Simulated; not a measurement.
# Pd8As8Se8H, RPBE: a self-consistent calculation at fixed positions

Program: an electronic-structure code (development build), plane waves with its own PAW datasets. The cell is a crystal's, with a point defect. It was generated, and needn't be a real material.

## Input

Lengths are in Å, energies in eV and positions fractional. Keys for the starting density, mixing and convergence are left out.

```yaml
crystal:
  lattice:
    - [12.511169, -0.2642, -0.073266]
    - [-0.1321, 6.036238, -0.099503]
    - [-0.036633, -0.099503, 6.26195]
  atoms:
    - { symbol: Pd, position: [0.497579, 0.969904, 0.979685] }
    - { symbol: Pd, position: [0.008348, 0.991458, 0.00504] }
    - { symbol: Pd, position: [0.249318, 0.024233, 0.49988] }
    - { symbol: Pd, position: [0.766339, 0.034264, 0.50485] }
    - { symbol: Pd, position: [0.256587, 0.512214, 0.011991] }
    - { symbol: Pd, position: [0.744495, 0.517775, 0.990839] }
    - { symbol: Pd, position: [0.013876, 0.483587, 0.494523] }
    - { symbol: Pd, position: [0.491077, 0.47347, 0.509582] }
    - { symbol: As, position: [0.308783, 0.604597, 0.59286] }
    - { symbol: As, position: [0.813627, 0.613919, 0.608074] }
    - { symbol: As, position: [0.446097, 0.390046, 0.123372] }
    - { symbol: As, position: [0.956522, 0.395951, 0.115949] }
    - { symbol: As, position: [0.053895, 0.883856, 0.387416] }
    - { symbol: As, position: [0.55239, 0.897217, 0.386398] }
    - { symbol: As, position: [0.19553, 0.119094, 0.89616] }
    - { symbol: As, position: [0.695766, 0.102632, 0.868775] }
    - { symbol: Se, position: [0.193878, 0.384596, 0.399853] }
    - { symbol: Se, position: [0.690597, 0.360722, 0.387601] }
    - { symbol: Se, position: [0.070075, 0.602432, 0.86835] }
    - { symbol: Se, position: [0.556026, 0.610917, 0.883675] }
    - { symbol: Se, position: [0.440611, 0.116025, 0.606297] }
    - { symbol: Se, position: [0.937691, 0.103422, 0.616959] }
    - { symbol: Se, position: [0.310894, 0.882332, 0.117877] }
    - { symbol: Se, position: [0.819649, 0.898346, 0.116065] }
    - { symbol: H, position: [0.122705, 0.769551, 0.645059] }
kpoints:
  mp_grid: { grid: [2, 3, 3], shift: [0.0, 0.0, 0.5] }
magnetization:
  spin_polarized: false
scf:
  occupations: { method: fermi_dirac }
hamiltonian:
  pseudopotentials: { kind: paw }
  xc: rpbe
basis:
  ecutwfc: 420
```

## Result

- Free energy: -138560.4296 eV per cell, -5542.4172 eV per atom (its zero depends on the PAW datasets)
- Energy extrapolated to zero smearing: -138560.2525 eV per cell
- Valence electrons: 393
- k-points at the start of the run: 10
- Spin: not polarised

Electrons near each atom are the smooth valence density's integral over a sphere (radii in Å: Pd 1.40, As 1.40, Se 1.40, H 0.66). The spheres may overlap, only waves up to 11 Å⁻¹ are summed, and the values aren't ionic charges.

| Atom | Electrons |
|---|---|
| Pd 1 | 17.37 |
| Pd 2 | 17.38 |
| Pd 3 | 17.40 |
| Pd 4 | 17.58 |
| Pd 5 | 17.42 |
| Pd 6 | 17.27 |
| Pd 7 | 17.49 |
| Pd 8 | 17.50 |
| As 9 | 14.10 |
| As 10 | 13.85 |
| As 11 | 13.96 |
| As 12 | 13.92 |
| As 13 | 14.03 |
| As 14 | 13.89 |
| As 15 | 13.97 |
| As 16 | 13.90 |
| Se 17 | 15.34 |
| Se 18 | 15.08 |
| Se 19 | 15.16 |
| Se 20 | 15.17 |
| Se 21 | 15.25 |
| Se 22 | 15.22 |
| Se 23 | 15.14 |
| Se 24 | 15.03 |
| H 25 | 0.59 |

Long-wave Fourier components of the smooth valence density, as the integral over the cell of the density times exp(-iG·r), in electrons:

| h k l | d, Å | Re | Im |
|---|---|---|---|
| 1 0 0 | 12.502 | 1.69 | -7.10 |
| 0 0 1 | 6.259 | -5.97 | 2.49 |
| 2 0 0 | 6.251 | 2.64 | 2.22 |
| 0 1 0 | 6.030 | 1.03 | -5.00 |
| 1 0 -1 | 5.626 | 1.97 | 2.69 |
| 1 0 1 | 5.568 | -6.14 | -0.97 |
| 1 -1 0 | 5.525 | 0.64 | 5.65 |
| 1 1 0 | 5.341 | 4.45 | 7.25 |
| 2 0 -1 | 4.451 | -2.87 | -6.60 |
| 2 -1 0 | 4.437 | 1.69 | 5.39 |
| 0 1 -1 | 4.415 | 0.96 | 19.3 |
| 2 0 1 | 4.395 | 4.84 | -3.08 |
| 0 1 1 | 4.273 | -0.96 | 19.6 |
| 2 1 0 | 4.249 | -3.12 | 15.1 |

This state isn't known to be the ground state.
